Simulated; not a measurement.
# Zr2B2O6, r2SCAN: a self-consistent calculation at fixed positions

Program: an electronic-structure code (development build), plane waves with its own PAW datasets. The cell is a known structure type with other elements put in, at an estimated volume. It was generated, and needn't be a real material.

## Input

Lengths are in Å, energies in eV and positions fractional. Keys for the starting density, mixing and convergence are left out.

```yaml
crystal:
  lattice:
    - [4.793928, 0.0, 0.0]
    - [-2.396964, 4.151669, 0.0]
    - [-2.396964, 1.38389, 4.564375]
  atoms:
    - { symbol: Zr, position: [0.36388, 0.63612, 0.09164] }
    - { symbol: Zr, position: [0.63612, 0.36388, 0.90836] }
    - { symbol: B, position: [0.15687, 0.84313, 0.47061] }
    - { symbol: B, position: [0.84313, 0.15687, 0.52939] }
    - { symbol: O, position: [0.5599, 0.796, 0.7221] }
    - { symbol: O, position: [0.204, 0.0418, 0.7221] }
    - { symbol: O, position: [0.9582, 0.4401, 0.7221] }
    - { symbol: O, position: [0.4401, 0.204, 0.2779] }
    - { symbol: O, position: [0.796, 0.9582, 0.2779] }
    - { symbol: O, position: [0.0418, 0.5599, 0.2779] }
kpoints:
  mp_grid: { grid: [5, 5, 4], shift: [0.5, 0.5, 0.0] }
magnetization:
  spin_polarized: false
scf:
  occupations: { method: fermi_dirac }
  lower_state_search: "off"
hamiltonian:
  pseudopotentials: { kind: paw }
  xc: r2scan
basis:
  ecutwfc: 500
```

## Result

- Free energy: -12117.5200 eV per cell, -1211.7520 eV per atom (its zero depends on the PAW datasets)
- Energy extrapolated to zero smearing: -12117.4653 eV per cell
- Valence electrons: 66
- k-points at the start of the run: 51
- Spin: not polarised

Electrons near each atom are the smooth valence density's integral over a sphere (radii in Å: Zr 1.40, B 1.15, O 0.95). The spheres may overlap, only waves up to 11 Å⁻¹ are summed, and the values aren't ionic charges.

| Atom | Electrons |
|---|---|
| Zr 1 | 10.81 |
| Zr 2 | 10.81 |
| B 3 | 2.75 |
| B 4 | 2.75 |
| O 5 | 5.84 |
| O 6 | 5.84 |
| O 7 | 5.84 |
| O 8 | 5.84 |
| O 9 | 5.84 |
| O 10 | 5.84 |

Long-wave Fourier components of the smooth valence density, as its integral over the cell times exp(-iG·r), in electrons:

| h k l | d, Å | Re | Im |
|---|---|---|---|
| 0 0 1 | 4.564 | 5.04 | 0.00 |
| 0 1 0 | 3.973 | -5.02 | 0.00 |
| 1 0 0 | 3.973 | -5.02 | 0.00 |
| 1 -1 -1 | 3.973 | -5.02 | 0.00 |
| 0 1 1 | 3.550 | -6.81 | 0.00 |
| 1 0 -1 | 3.550 | -6.81 | 0.00 |
| 1 -1 0 | 3.550 | -6.81 | 0.00 |
| 0 1 -1 | 2.641 | -8.77 | 0.00 |
| 1 0 1 | 2.641 | -8.77 | 0.00 |
| 1 -1 -2 | 2.641 | -8.77 | 0.00 |
| 1 1 0 | 2.397 | -0.42 | 0.00 |
| 2 -1 -1 | 2.397 | -0.42 | 0.00 |
| 1 -2 -1 | 2.397 | -0.42 | 0.00 |
| 0 1 2 | 2.286 | 2.37 | 0.00 |

This state isn't known to be the ground state.
